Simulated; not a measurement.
# Ni2S2Tl, PBE +U: a self-consistent calculation at fixed positions

Program: an electronic-structure code (development build), plane waves with its own PAW datasets. The cell is strained, with displaced atoms. It was generated, and needn't be a real material.

## Input

Lengths are in Å, energies in eV and positions fractional. Keys for the starting density, mixing and convergence are left out.

```yaml
crystal:
  lattice:
    - [-0.01506, 3.723519, 0.012342]
    - [3.684751, -0.01506, -0.038217]
    - [1.899196, 1.833449, -6.13368]
  atoms:
    - { symbol: Ni, position: [0.752784, 0.239609, 0.523821], spin: 2.0 }
    - { symbol: Ni, position: [0.282043, 0.738071, 0.492594], spin: -2.0 }
    - { symbol: S, position: [0.374847, 0.339718, 0.285344], spin: 0.0 }
    - { symbol: S, position: [0.593019, 0.672219, 0.69015], spin: 0.0 }
    - { symbol: Tl, position: [0.01222, 0.001456, 0.014696], spin: 0.0 }
kpoints:
  mp_grid: { grid: [5, 5, 3], shift: [0.0, 0.5, 0.0] }
magnetization:
  spin_polarized: true
scf:
  occupations: { method: gaussian, width: 0.1987 }
hamiltonian:
  pseudopotentials: { kind: paw }
  xc: pbe
  hubbard:
    projectors: all-electron-ortho-atomic
    sites:
      - { species: Ni, l: d, u_eff: 4.39 }
      - { species: S, l: p, u_eff: 0.0 }
    v: [{ species: [Ni, S], l: [d, p], v: 1.6, r_cut: 2.334 }]
basis:
  ecutwfc: 420
```

## Result

- Free energy: -24924.9944 eV per cell, -4984.9989 eV per atom (its zero depends on the PAW datasets)
- Energy extrapolated to zero smearing: -24924.9702 eV per cell
- Valence electrons: 61
- k-points at the start of the run: 38
- Spin: collinear
- Total spin moment of the cell: about -0.7 μB

Electrons near each atom are the smooth valence density's integral over a sphere (radii in Å: Ni 1.38, S 1.32, Tl 1.40). The spheres may overlap, only waves up to 11 Å⁻¹ are summed, and the values aren't ionic charges. The spin moments are the program's own, from other spheres that don't overlap.

| Atom | Electrons | Spin moment, μB |
|---|---|---|
| Ni 1 | 18.24 | -0.07 |
| Ni 2 | 18.39 | -0.40 |
| S 3 | 5.47 | -0.04 |
| S 4 | 5.89 | -0.05 |
| Tl 5 | 11.18 | -0.01 |

Long-wave Fourier components of the smooth valence density, as its integral over the cell times exp(-iG·r), in electrons:

| h k l | d, Å | Re | Im |
|---|---|---|---|
| 0 0 1 | 6.120 | -25.2 | 0.48 |
| 1 0 0 | 3.569 | 0.26 | -0.83 |
| 1 0 1 | 3.556 | 5.38 | -1.75 |
| 0 1 1 | 3.548 | 6.53 | -0.90 |
| 0 1 0 | 3.508 | 4.59 | 0.00 |
| 0 0 2 | 3.060 | 29.4 | -4.80 |
| 0 1 2 | 2.763 | 4.91 | -0.58 |
| 1 0 -1 | 2.759 | 14.9 | -0.14 |
| 1 0 2 | 2.741 | 12.8 | -1.08 |
| 0 1 -1 | 2.706 | 7.80 | -0.26 |
| 1 -1 0 | 2.629 | -15.3 | 4.70 |
| 1 1 1 | 2.608 | -15.7 | 1.87 |
| 1 -1 -1 | 2.433 | 29.2 | -2.93 |
| 1 1 2 | 2.408 | 27.5 | -5.15 |

This state isn't known to be the ground state.
